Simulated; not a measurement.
# YbGe4SnNi, a composed functional: a self-consistent calculation at fixed positions

Program: an electronic-structure code (development build), plane waves with its own PAW datasets. The cell is a crystal's, with a point defect. It was generated, and needn't be a real material.

## Input

Lengths are in Å, energies in eV and positions fractional. Keys for the starting density, mixing and convergence are left out.

```yaml
crystal:
  lattice:
    - [4.327962, -0.018097, -0.014783]
    - [-0.018097, 4.030946, 0.007805]
    - [-0.024103, 0.012726, 7.011719]
  atoms:
    - { symbol: Yb, position: [0.008998, 0.954824, 0.98371] }
    - { symbol: Ge, position: [0.512829, 0.505958, 0.003216] }
    - { symbol: Ge, position: [0.495531, 0.01734, 0.324295] }
    - { symbol: Ge, position: [0.990042, 0.483214, 0.283781] }
    - { symbol: Sn, position: [0.482977, 0.988939, 0.681631] }
    - { symbol: Ge, position: [0.948394, 0.513506, 0.725218] }
    - { symbol: Ni, position: [0.002176, 0.02442, 0.510021] }
kpoints:
  mp_grid: { grid: [4, 5, 3], shift: [0.5, 0.0, 0.0] }
magnetization:
  spin_polarized: false
scf:
  occupations: { method: fermi_dirac }
  lower_state_search: "off"
hamiltonian:
  pseudopotentials: { kind: paw }
  xc: { exchange: { rpw86: 0.28, pbe: 0.72 }, correlation: pbe }
basis:
  ecutwfc: 420
```

## Result

- Free energy: -42914.6119 eV per cell, -6130.6588 eV per atom (its zero depends on the PAW datasets)
- Energy extrapolated to zero smearing: -42914.5470 eV per cell
- Valence electrons: 112
- k-points at the start of the run: 30
- Spin: not polarised

Electrons near each atom are the smooth valence density's integral over a sphere (radii in Å: Yb 1.40, Ge 1.40, Sn 1.40, Ni 1.38). The spheres may overlap, only waves up to 11 Å⁻¹ are summed, and the values aren't ionic charges.

| Atom | Electrons |
|---|---|
| Yb 1 | 22.36 |
| Ge 2 | 12.96 |
| Ge 3 | 13.01 |
| Ge 4 | 12.90 |
| Sn 5 | 12.55 |
| Ge 6 | 13.17 |
| Ni 7 | 18.04 |

Long-wave Fourier components of the smooth valence density, as its integral over the cell times exp(-iG·r), in electrons:

| h k l | d, Å | Re | Im |
|---|---|---|---|
| 0 0 1 | 7.012 | 2.19 | 2.99 |
| 1 0 0 | 4.328 | 24.2 | 2.50 |
| 0 1 0 | 4.031 | 21.2 | 2.71 |
| 1 0 -1 | 3.694 | -0.47 | -3.70 |
| 1 0 1 | 3.671 | -4.33 | 3.54 |
| 0 0 2 | 3.506 | 10.7 | 3.98 |
| 0 1 1 | 3.500 | -16.4 | 9.79 |
| 0 1 -1 | 3.489 | -8.61 | 6.19 |
| 1 -1 0 | 2.962 | 2.39 | -9.02 |
| 1 1 0 | 2.937 | 2.45 | -4.20 |
| 1 -1 -1 | 2.736 | 17.6 | -10.3 |
| 1 0 -2 | 2.733 | 12.2 | -4.20 |
| 1 -1 1 | 2.722 | 24.6 | -2.16 |
| 1 0 2 | 2.715 | 13.0 | -1.65 |

This state isn't known to be the ground state.
